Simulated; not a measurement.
# Cd6Y2, PBE: a self-consistent calculation at fixed positions

Program: an electronic-structure code (development build), plane waves with its own PAW datasets. The cell is disordered. It was generated, and needn't be a real material.

## Input

Lengths are in Å, energies in eV and positions fractional. Keys for the starting density, mixing and convergence are left out.

```yaml
crystal:
  lattice:
    - [6.2486, -1.457116, -1.557569]
    - [0.442561, 6.013146, 0.422235]
    - [-0.103793, -0.066459, 6.114533]
  atoms:
    - { symbol: Cd, position: [0.378895, 0.46323, 0.841778] }
    - { symbol: Cd, position: [0.946618, 0.600479, 0.748114] }
    - { symbol: Cd, position: [0.397286, 0.322012, 0.316859] }
    - { symbol: Cd, position: [0.19864, 0.022235, 0.630915] }
    - { symbol: "Y", position: [0.711397, 0.08185, 0.722254] }
    - { symbol: "Y", position: [0.912425, 0.411008, 0.248462] }
    - { symbol: Cd, position: [0.087008, 0.927013, 0.125961] }
    - { symbol: Cd, position: [0.516092, 0.804096, 0.216228] }
kpoints:
  mp_grid: { grid: [3, 3, 3], shift: [0.5, 0.0, 0.5] }
magnetization:
  spin_polarized: false
scf:
  occupations: { method: fermi_dirac }
  lower_state_search: "off"
hamiltonian:
  pseudopotentials: { kind: paw }
  xc: pbe
basis:
  ecutwfc: 420
```

## Result

- Free energy: -57224.0911 eV per cell, -7153.0114 eV per atom (its zero depends on the PAW datasets)
- Energy extrapolated to zero smearing: -57223.9889 eV per cell
- Valence electrons: 142
- k-points at the start of the run: 14
- Spin: not polarised

Electrons near each atom are the smooth valence density's integral over a sphere (radii in Å: Cd 1.40, Y 1.40). The spheres may overlap, only waves up to 11 Å⁻¹ are summed, and the values aren't ionic charges.

| Atom | Electrons |
|---|---|
| Cd 1 | 18.63 |
| Cd 2 | 18.74 |
| Cd 3 | 18.75 |
| Cd 4 | 18.71 |
| Y 5 | 8.72 |
| Y 6 | 8.70 |
| Cd 7 | 18.74 |
| Cd 8 | 18.63 |

Long-wave Fourier components of the smooth valence density, as the integral over the cell of the density times exp(-iG·r), in electrons:

| h k l | d, Å | Re | Im |
|---|---|---|---|
| 1 0 0 | 6.314 | -1.81 | -28.8 |
| 0 1 0 | 5.959 | 0.23 | 3.72 |
| 0 0 1 | 5.921 | 4.96 | -0.67 |
| 1 0 -1 | 4.965 | 3.36 | -18.2 |
| 1 -1 0 | 4.721 | 19.4 | -20.2 |
| 0 1 1 | 4.236 | -4.59 | 2.57 |
| 0 1 -1 | 4.165 | -7.80 | 25.5 |
| 1 -1 -1 | 4.103 | -7.93 | 15.6 |
| 1 1 0 | 4.028 | 1.21 | 2.57 |
| 1 0 1 | 3.874 | 0.91 | 20.2 |
| 1 1 -1 | 3.579 | 28.8 | 8.72 |
| 1 -1 1 | 3.383 | 12.9 | 4.21 |
| 2 0 0 | 3.157 | 22.0 | 14.8 |
| 1 1 1 | 3.128 | -2.59 | 2.76 |

This state isn't known to be the ground state.
